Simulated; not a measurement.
# PbIO6H3, a composed functional: a self-consistent calculation at fixed positions

Program: an electronic-structure code (development build), plane waves with its own PAW datasets. The cell is a known structure type with other elements put in, then strained and with its atoms displaced. It was generated, and needn't be a real material.

## Input

Lengths are in Å, energies in eV and positions fractional. Keys for the starting density, mixing and convergence are left out.

```yaml
crystal:
  lattice:
    - [5.043055, 0.079875, -0.065246]
    - [2.533506, 5.077565, -0.029098]
    - [1.34241, 2.102391, 4.97421]
  atoms:
    - { symbol: Pb, position: [0.005258, 0.995991, 0.009982] }
    - { symbol: I, position: [0.532341, 0.511913, 0.490655] }
    - { symbol: O, position: [0.779456, 0.420747, 0.734098] }
    - { symbol: O, position: [0.544185, 0.886851, 0.317801] }
    - { symbol: O, position: [0.512959, 0.140698, 0.65846] }
    - { symbol: H, position: [0.696904, 0.135331, 0.684909] }
    - { symbol: O, position: [0.265201, 0.575838, 0.234758] }
    - { symbol: O, position: [0.867046, 0.336123, 0.277524] }
    - { symbol: H, position: [0.936167, 0.281529, 0.439124] }
    - { symbol: O, position: [0.176331, 0.668118, 0.689597] }
    - { symbol: H, position: [0.193695, 0.553271, 0.894023] }
kpoints:
  mp_grid: { grid: [4, 4, 4], shift: [0.0, 0.0, 0.0] }
magnetization:
  spin_polarized: false
scf:
  occupations: { method: fermi_dirac }
  lower_state_search: "off"
hamiltonian:
  pseudopotentials: { kind: paw }
  xc: { exchange: slater, correlation: lyp }
basis:
  ecutwfc: 420
```

## Result

- Free energy: -22101.9388 eV per cell, -2009.2672 eV per atom (its zero depends on the PAW datasets)
- Energy extrapolated to zero smearing: -22101.9324 eV per cell
- Valence electrons: 70
- k-points at the start of the run: 36
- Spin: not polarised

Electrons near each atom are the smooth valence density's integral over a sphere (radii in Å: Pb 1.40, I 1.40, O 0.95, H 0.66). The spheres may overlap, only waves up to 11 Å⁻¹ are summed, and the values aren't ionic charges.

| Atom | Electrons |
|---|---|
| Pb 1 | 12.07 |
| I 2 | 16.55 |
| O 3 | 5.77 |
| O 4 | 5.53 |
| O 5 | 5.81 |
| H 6 | 1.17 |
| O 7 | 5.64 |
| O 8 | 5.87 |
| H 9 | 1.26 |
| O 10 | 5.79 |
| H 11 | 0.87 |

Long-wave Fourier components of the smooth valence density, as its integral over the cell times exp(-iG·r), in electrons:

| h k l | d, Å | Re | Im |
|---|---|---|---|
| 0 0 1 | 4.990 | -11.3 | -1.40 |
| 0 1 0 | 4.647 | -10.3 | -0.35 |
| 1 0 0 | 4.473 | -5.76 | 3.56 |
| 0 1 1 | 4.335 | 22.6 | 0.29 |
| 1 1 0 | 4.191 | 22.9 | -2.00 |
| 1 1 1 | 4.076 | -6.36 | 3.63 |
| 1 0 1 | 3.400 | 20.3 | -3.77 |
| 1 0 -1 | 3.265 | 21.9 | -4.13 |
| 0 1 -1 | 2.890 | 12.2 | 0.74 |
| 1 2 1 | 2.812 | 7.22 | -0.84 |
| 1 1 -1 | 2.732 | 4.94 | 1.17 |
| 1 -1 0 | 2.716 | -2.94 | 1.41 |
| 0 1 2 | 2.668 | 3.63 | 0.65 |
| 1 1 2 | 2.637 | 20.1 | -3.90 |

This state isn't known to be the ground state.
